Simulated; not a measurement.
# O6N2K6, PBE: a self-consistent calculation at fixed positions

Program: an electronic-structure code (development build), plane waves with its own PAW datasets. The cell is disordered. It was generated, and needn't be a real material.

## Input

Lengths are in Å, energies in eV and positions fractional. Keys for the starting density, mixing and convergence are left out.

```yaml
crystal:
  lattice:
    - [7.610086, 0.577159, 0.702835]
    - [-0.656779, 5.704266, -0.493112]
    - [-0.01146, -0.24546, 6.804458]
  atoms:
    - { symbol: O, position: [0.547068, 0.041449, 0.327087] }
    - { symbol: O, position: [0.659007, 0.155194, 0.95627] }
    - { symbol: O, position: [0.392555, 0.279196, 0.936298] }
    - { symbol: O, position: [0.703587, 0.243961, 0.214096] }
    - { symbol: O, position: [0.262826, 0.023929, 0.262814] }
    - { symbol: O, position: [0.470669, 0.031397, 0.586706] }
    - { symbol: "N", position: [0.741315, 0.885696, 0.807413] }
    - { symbol: "N", position: [0.341262, 0.241208, 0.462644] }
    - { symbol: K, position: [0.412871, 0.608168, 0.246362] }
    - { symbol: K, position: [0.248733, 0.835405, 0.847684] }
    - { symbol: K, position: [0.606813, 0.464689, 0.662604] }
    - { symbol: K, position: [0.007143, 0.359482, 0.382603] }
    - { symbol: K, position: [0.842014, 0.822856, 0.174982] }
    - { symbol: K, position: [0.984937, 0.319635, 0.878656] }
kpoints:
  mp_grid: { grid: [3, 3, 3], shift: [0.0, 0.5, 0.0] }
magnetization:
  spin_polarized: false
scf:
  occupations: { method: fermi_dirac }
  lower_state_search: "off"
hamiltonian:
  pseudopotentials: { kind: paw }
  xc: pbe
basis:
  ecutwfc: 420
```

## Result

- Free energy: -13378.8219 eV per cell, -955.6301 eV per atom (its zero depends on the PAW datasets)
- Energy extrapolated to zero smearing: -13378.6596 eV per cell
- Valence electrons: 100
- k-points at the start of the run: 14
- Spin: not polarised

Electrons near each atom are the smooth valence density's integral over a sphere (radii in Å: O 0.95, N 1.02, K 1.40). The spheres may overlap, only waves up to 11 Å⁻¹ are summed, and the values aren't ionic charges.

| Atom | Electrons |
|---|---|
| O 1 | 5.30 |
| O 2 | 5.26 |
| O 3 | 5.34 |
| O 4 | 5.38 |
| O 5 | 5.35 |
| O 6 | 5.30 |
| N 7 | 4.34 |
| N 8 | 4.29 |
| K 9 | 7.88 |
| K 10 | 7.83 |
| K 11 | 7.88 |
| K 12 | 7.86 |
| K 13 | 7.87 |
| K 14 | 7.85 |

Long-wave Fourier components of the smooth valence density, as the integral over the cell of the density times exp(-iG·r), in electrons:

| h k l | d, Å | Re | Im |
|---|---|---|---|
| 1 0 0 | 7.630 | -17.0 | 2.25 |
| 0 0 1 | 6.736 | 5.34 | -7.71 |
| 0 1 0 | 5.717 | 9.05 | -17.2 |
| 1 0 1 | 5.269 | 5.89 | 4.64 |
| 1 0 -1 | 4.855 | 6.73 | 5.26 |
| 1 -1 0 | 4.657 | -9.65 | -3.06 |
| 0 1 -1 | 4.636 | 3.53 | 5.83 |
| 1 1 0 | 4.497 | -4.70 | 1.58 |
| 0 1 1 | 4.126 | 2.64 | -0.78 |
| 1 -1 1 | 4.122 | 4.36 | 2.69 |
| 1 1 -1 | 3.819 | 6.51 | 6.09 |
| 2 0 0 | 3.815 | 0.43 | 6.27 |
| 1 1 1 | 3.667 | 12.2 | 10.3 |
| 1 -1 -1 | 3.593 | -3.62 | 2.16 |

This state isn't known to be the ground state.
